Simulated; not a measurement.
# Mg3Ce, PBE: a self-consistent calculation at fixed positions

Program: an electronic-structure code (development build), plane waves with its own PAW datasets. The cell is a crystal's, with a point defect. It was generated, and needn't be a real material.

## Input

Lengths are in Å, energies in eV and positions fractional. Keys for the starting density, mixing and convergence are left out.

```yaml
crystal:
  lattice:
    - [-0.107622, 3.714491, 3.566308]
    - [3.646767, -0.0408, 3.499486]
    - [3.575684, 3.576585, 0.030283]
  atoms:
    - { symbol: Mg, position: [0.246387, 0.251531, 0.249954] }
    - { symbol: Ce, position: [0.745294, 0.766429, 0.730741] }
    - { symbol: Mg, position: [0.493278, 0.506152, 0.508076] }
    - { symbol: Mg, position: [0.022977, 0.991448, 0.986322] }
kpoints:
  mp_grid: { grid: [4, 4, 5], shift: [0.5, 0.0, 0.5] }
magnetization:
  spin_polarized: false
scf:
  occupations: { method: fermi_dirac }
  lower_state_search: "off"
hamiltonian:
  pseudopotentials: { kind: paw }
  xc: pbe
basis:
  ecutwfc: 420
```

## Result

- Free energy: -12347.0357 eV per cell, -3086.7589 eV per atom (its zero depends on the PAW datasets)
- Energy extrapolated to zero smearing: -12346.9042 eV per cell
- Valence electrons: 42
- k-points at the start of the run: 40
- Spin: not polarised

Electrons near each atom are the smooth valence density's integral over a sphere (radii in Å: Mg 1.40, Ce 1.40). The spheres may overlap, only waves up to 11 Å⁻¹ are summed, and the values aren't ionic charges.

| Atom | Electrons |
|---|---|
| Mg 1 | 8.94 |
| Ce 2 | 9.43 |
| Mg 3 | 9.02 |
| Mg 4 | 9.03 |

Long-wave Fourier components of the smooth valence density, as its integral over the cell times exp(-iG·r), in electrons:

| h k l | d, Å | Re | Im |
|---|---|---|---|
| 1 0 0 | 4.291 | -0.11 | -2.50 |
| 0 1 0 | 4.185 | 0.65 | -0.37 |
| 1 1 1 | 4.130 | 0.23 | 1.51 |
| 0 0 1 | 4.083 | -0.85 | -0.16 |
| 1 0 1 | 3.662 | 1.72 | -1.62 |
| 0 1 1 | 3.662 | 1.56 | 0.35 |
| 1 1 0 | 3.517 | 1.86 | -0.34 |
| 1 -1 0 | 2.654 | 23.4 | -0.09 |
| 2 1 1 | 2.571 | 22.9 | -0.52 |
| 1 0 -1 | 2.548 | 22.7 | -1.03 |
| 1 1 2 | 2.529 | 22.7 | 0.52 |
| 1 2 1 | 2.525 | 22.7 | -0.39 |
| 0 1 -1 | 2.503 | 22.5 | -0.89 |
| 2 0 1 | 2.249 | 0.03 | 2.29 |

This state isn't known to be the ground state.
